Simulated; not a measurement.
# Ca3YMn12N4, a composed functional: a self-consistent calculation at fixed positions

Program: an electronic-structure code (development build), plane waves with its own PAW datasets. The cell is a crystal's, with a point defect. It was generated, and needn't be a real material.

## Input

Lengths are in Å, energies in eV and positions fractional. Keys for the starting density, mixing and convergence are left out.

```yaml
crystal:
  lattice:
    - [3.897481, -0.018598, -4.017538]
    - [-0.27814, 8.295336, -0.240943]
    - [4.208294, -0.259541, 4.328351]
  atoms:
    - { symbol: Ca, position: [0.030675, 0.016047, 0.996035] }
    - { symbol: "Y", position: [0.006894, 0.494135, 0.010843] }
    - { symbol: Ca, position: [0.55082, 0.015706, 0.534209] }
    - { symbol: Ca, position: [0.466222, 0.504849, 0.454187] }
    - { symbol: Mn, position: [0.242548, 0.247841, 0.775221] }
    - { symbol: Mn, position: [0.282588, 0.755842, 0.788921] }
    - { symbol: Mn, position: [0.722135, 0.208028, 0.246213] }
    - { symbol: Mn, position: [0.771281, 0.72498, 0.272962] }
    - { symbol: Mn, position: [0.000651, 0.035829, 0.486722] }
    - { symbol: Mn, position: [0.962921, 0.497393, 0.517962] }
    - { symbol: Mn, position: [0.491255, 0.966512, 0.998303] }
    - { symbol: Mn, position: [0.526304, 0.475345, 0.921032] }
    - { symbol: Mn, position: [0.232506, 0.262643, 0.275351] }
    - { symbol: Mn, position: [0.248842, 0.741419, 0.247151] }
    - { symbol: Mn, position: [0.733865, 0.251274, 0.734851] }
    - { symbol: Mn, position: [0.765901, 0.775561, 0.799288] }
    - { symbol: "N", position: [0.992961, 0.229325, 0.474613] }
    - { symbol: "N", position: [0.997585, 0.724295, 0.507018] }
    - { symbol: "N", position: [0.501967, 0.256785, 0.995039] }
    - { symbol: "N", position: [0.518382, 0.747082, 0.989986] }
kpoints:
  mp_grid: { grid: [3, 2, 3], shift: [0.5, 0.0, 0.0] }
magnetization:
  spin_polarized: false
scf:
  occupations: { method: fermi_dirac, width: 0.0257 }
  lower_state_search: "off"
hamiltonian:
  pseudopotentials: { kind: paw }
  xc:
    exchange: { pbe: { weight: 1.0, kappa: 1.152, mu: 0.1968 } }
    correlation: pbe
total_charge: 1
basis:
  ecutwfc: 420
```

## Result

- Free energy: -57531.6586 eV per cell, -2876.5829 eV per atom (its zero depends on the PAW datasets)
- Energy extrapolated to zero smearing: -57531.6088 eV per cell
- Valence electrons: 240
- k-points at the start of the run: 10
- Spin: not polarised

Electrons near each atom are the smooth valence density's integral over a sphere (radii in Å: Ca 1.40, Y 1.40, Mn 1.40, N 1.02). The spheres may overlap, only waves up to 11 Å⁻¹ are summed, and the values aren't ionic charges.

| Atom | Electrons |
|---|---|
| Ca 1 | 8.84 |
| Y 2 | 9.11 |
| Ca 3 | 8.87 |
| Ca 4 | 8.78 |
| Mn 5 | 14.71 |
| Mn 6 | 14.96 |
| Mn 7 | 14.73 |
| Mn 8 | 14.71 |
| Mn 9 | 15.35 |
| Mn 10 | 14.64 |
| Mn 11 | 14.92 |
| Mn 12 | 14.75 |
| Mn 13 | 14.76 |
| Mn 14 | 14.41 |
| Mn 15 | 14.70 |
| Mn 16 | 14.77 |
| N 17 | 5.24 |
| N 18 | 4.83 |
| N 19 | 4.89 |
| N 20 | 5.13 |

Long-wave Fourier components of the smooth valence density, as its integral over the cell times exp(-iG·r), in electrons:

| h k l | d, Å | Re | Im |
|---|---|---|---|
| 0 1 0 | 8.272 | 0.75 | -4.40 |
| 0 0 1 | 6.017 | 4.28 | 4.96 |
| 1 0 0 | 5.595 | -0.36 | 4.15 |
| 0 1 -1 | 5.081 | 1.23 | 11.0 |
| 0 1 1 | 4.676 | 3.75 | 8.52 |
| 1 -1 0 | 4.652 | -0.81 | 3.81 |
| 1 1 0 | 4.616 | -0.87 | -0.99 |
| 1 0 -1 | 4.159 | -33.1 | 3.21 |
| 0 2 0 | 4.136 | -35.7 | -5.70 |
| 1 0 1 | 4.038 | -37.6 | -14.8 |
| 1 1 -1 | 3.799 | -5.36 | -4.91 |
| 1 -1 1 | 3.725 | 0.85 | -2.41 |
| 1 -1 -1 | 3.638 | -2.66 | -4.53 |
| 0 2 -1 | 3.556 | 9.38 | 12.7 |

This state isn't known to be the ground state.
